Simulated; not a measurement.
# Ca2Ni2Ge2H2, r2SCAN: a self-consistent calculation at fixed positions

Program: an electronic-structure code (development build), plane waves with its own PAW datasets. The cell is strained, with displaced atoms. It was generated, and needn't be a real material.

## Input

Lengths are in Å, energies in eV and positions fractional. Keys for the starting density, mixing and convergence are left out.

```yaml
crystal:
  lattice:
    - [4.232772, -0.129583, -0.1073]
    - [-0.129583, 3.939651, 0.032114]
    - [-0.2081, 0.062283, 7.612877]
  atoms:
    - { symbol: Ca, position: [0.231231, 0.231017, 0.147881] }
    - { symbol: Ca, position: [0.762544, 0.771595, 0.847006] }
    - { symbol: Ni, position: [0.766719, 0.254407, 0.498127] }
    - { symbol: Ni, position: [0.263549, 0.759383, 0.499798] }
    - { symbol: Ge, position: [0.244322, 0.255834, 0.666639] }
    - { symbol: Ge, position: [0.768342, 0.767526, 0.338615] }
    - { symbol: H, position: [0.733704, 0.247271, 0.007683] }
    - { symbol: H, position: [0.25949, 0.746551, 0.999567] }
kpoints:
  mp_grid: { grid: [4, 5, 3], shift: [0.5, 0.0, 0.5] }
magnetization:
  spin_polarized: false
scf:
  occupations: { method: fermi_dirac }
  lower_state_search: "off"
hamiltonian:
  pseudopotentials: { kind: paw }
  xc: r2scan
basis:
  ecutwfc: 500
```

## Result

- Free energy: -23975.7085 eV per cell, -2996.9636 eV per atom (its zero depends on the PAW datasets)
- Energy extrapolated to zero smearing: -23975.6615 eV per cell
- Valence electrons: 86
- k-points at the start of the run: 30
- Spin: not polarised

Electrons near each atom are the smooth valence density's integral over a sphere (radii in Å: Ca 1.40, Ni 1.38, Ge 1.40, H 0.66). The spheres may overlap, only waves up to 11 Å⁻¹ are summed, and the values aren't ionic charges.

| Atom | Electrons |
|---|---|
| Ca 1 | 8.42 |
| Ca 2 | 8.44 |
| Ni 3 | 17.76 |
| Ni 4 | 17.74 |
| Ge 5 | 13.12 |
| Ge 6 | 13.15 |
| H 7 | 0.66 |
| H 8 | 0.66 |

Long-wave Fourier components of the smooth valence density, as its integral over the cell times exp(-iG·r), in electrons:

| h k l | d, Å | Re | Im |
|---|---|---|---|
| 0 0 1 | 7.605 | -35.4 | 0.12 |
| 1 0 0 | 4.222 | 3.27 | -0.08 |
| 0 1 0 | 3.933 | 3.03 | -0.10 |
| 0 0 2 | 3.802 | 17.3 | 0.51 |
| 1 0 -1 | 3.775 | -8.68 | 0.54 |
| 1 0 1 | 3.612 | 7.54 | -1.33 |
| 0 1 1 | 3.514 | 7.71 | -1.64 |
| 0 1 -1 | 3.474 | -7.58 | 0.79 |
| 1 -1 0 | 2.973 | 1.63 | 2.37 |
| 1 0 -2 | 2.901 | 26.3 | -0.31 |
| 1 -1 -1 | 2.814 | 22.3 | -1.96 |
| 1 1 0 | 2.792 | -0.99 | -1.60 |
| 1 0 2 | 2.755 | -26.9 | 0.70 |
| 0 1 2 | 2.753 | -25.9 | 1.49 |

This state isn't known to be the ground state.
